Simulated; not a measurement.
# K12F11O, PBE: a self-consistent calculation at fixed positions

Program: an electronic-structure code (development build), plane waves with its own PAW datasets. The cell is a crystal's, with a point defect. It was generated, and needn't be a real material.

## Input

Lengths are in Å, energies in eV and positions fractional. Keys for the starting density, mixing and convergence are left out.

```yaml
crystal:
  lattice:
    - [0.0, 5.42614066, 5.42614066]
    - [5.42614066, 0.0, 5.42614066]
    - [8.139211, 8.139211, 0.0]
  atoms:
    - { symbol: K, position: [0.0, 0.0, 0.0] }
    - { symbol: K, position: [0.0, 0.0, 0.333333333] }
    - { symbol: K, position: [0.0, 0.0, 0.666666667] }
    - { symbol: K, position: [0.0, 0.5, 0.0] }
    - { symbol: K, position: [0.0, 0.5, 0.333333333] }
    - { symbol: K, position: [0.0, 0.5, 0.666666667] }
    - { symbol: K, position: [0.5, 0.0, 0.0] }
    - { symbol: K, position: [0.5, 0.0, 0.333333333] }
    - { symbol: K, position: [0.5, 0.0, 0.666666667] }
    - { symbol: K, position: [0.5, 0.5, 0.0] }
    - { symbol: K, position: [0.5, 0.5, 0.333333333] }
    - { symbol: K, position: [0.5, 0.5, 0.666666667] }
    - { symbol: F, position: [0.25, 0.25, 0.166666667] }
    - { symbol: F, position: [0.25, 0.25, 0.5] }
    - { symbol: F, position: [0.25, 0.25, 0.833333333] }
    - { symbol: F, position: [0.25, 0.75, 0.166666667] }
    - { symbol: F, position: [0.25, 0.75, 0.5] }
    - { symbol: F, position: [0.25, 0.75, 0.833333333] }
    - { symbol: F, position: [0.75, 0.25, 0.166666667] }
    - { symbol: F, position: [0.75, 0.25, 0.5] }
    - { symbol: F, position: [0.75, 0.25, 0.833333333] }
    - { symbol: F, position: [0.75, 0.75, 0.166666667] }
    - { symbol: F, position: [0.75, 0.75, 0.5] }
    - { symbol: O, position: [0.75, 0.75, 0.833333333], spin: 1.0 }
kpoints:
  mp_grid: { grid: [3, 3, 2], shift: [0.0, 0.0, 0.0] }
magnetization:
  spin_polarized: true
scf:
  occupations: { method: fermi_dirac, width: 0.0352 }
hamiltonian:
  pseudopotentials: { kind: paw }
  xc: pbe
basis:
  ecutwfc: 420
```

## Result

- Free energy: -27940.7134 eV per cell, -1164.1964 eV per atom (its zero depends on the PAW datasets)
- Energy extrapolated to zero smearing: -27940.7134 eV per cell
- Valence electrons: 191
- k-points at the start of the run: 8
- Spin: collinear
- Total spin moment of the cell: about 1.0 μB

Electrons near each atom are the smooth valence density's integral over a sphere (radii in Å: K 1.40, F 0.96, O 0.95). The spheres may overlap, only waves up to 11 Å⁻¹ are summed, and the values aren't ionic charges. The spin moments are the program's own, from other spheres that don't overlap.

| Atom | Electrons | Spin moment, μB |
|---|---|---|
| K 1 | 7.86 | 0.00 |
| K 2 | 7.86 | 0.00 |
| K 3 | 7.87 | 0.00 |
| K 4 | 7.87 | 0.00 |
| K 5 | 7.86 | 0.00 |
| K 6 | 7.87 | 0.00 |
| K 7 | 7.87 | 0.00 |
| K 8 | 7.86 | 0.00 |
| K 9 | 7.87 | 0.00 |
| K 10 | 7.87 | 0.00 |
| K 11 | 7.86 | 0.00 |
| K 12 | 7.86 | 0.00 |
| F 13 | 6.68 | 0.00 |
| F 14 | 6.68 | 0.00 |
| F 15 | 6.68 | 0.00 |
| F 16 | 6.68 | 0.00 |
| F 17 | 6.68 | 0.00 |
| F 18 | 6.68 | 0.00 |
| F 19 | 6.68 | 0.00 |
| F 20 | 6.68 | 0.00 |
| F 21 | 6.68 | 0.00 |
| F 22 | 6.68 | 0.00 |
| F 23 | 6.68 | 0.00 |
| O 24 | 5.38 | 0.91 |

Long-wave Fourier components of the smooth valence density, as its integral over the cell times exp(-iG·r), in electrons:

| h k l | d, Å | Re | Im |
|---|---|---|---|
| 0 0 1 | 9.398 | -0.52 | -0.90 |
| 1 1 1 | 6.646 | 0.51 | 0.88 |
| 0 1 1 | 6.266 | 0.92 | -0.53 |
| 1 0 1 | 6.266 | 0.92 | -0.53 |
| 0 1 0 | 6.266 | 0.00 | -1.08 |
| 1 0 0 | 6.266 | 0.00 | -1.08 |
| 1 1 2 | 5.426 | -0.50 | 0.86 |
| 1 1 0 | 5.426 | 1.08 | 0.00 |
| 0 0 2 | 4.699 | 0.56 | -0.97 |
| 0 1 2 | 4.559 | 0.94 | 0.54 |
| 1 0 2 | 4.559 | 0.94 | 0.54 |
| 0 1 -1 | 4.559 | -1.00 | -0.58 |
| 1 0 -1 | 4.559 | -1.00 | -0.58 |
| 1 1 3 | 3.837 | -1.01 | 0.00 |

This state isn't known to be the ground state.
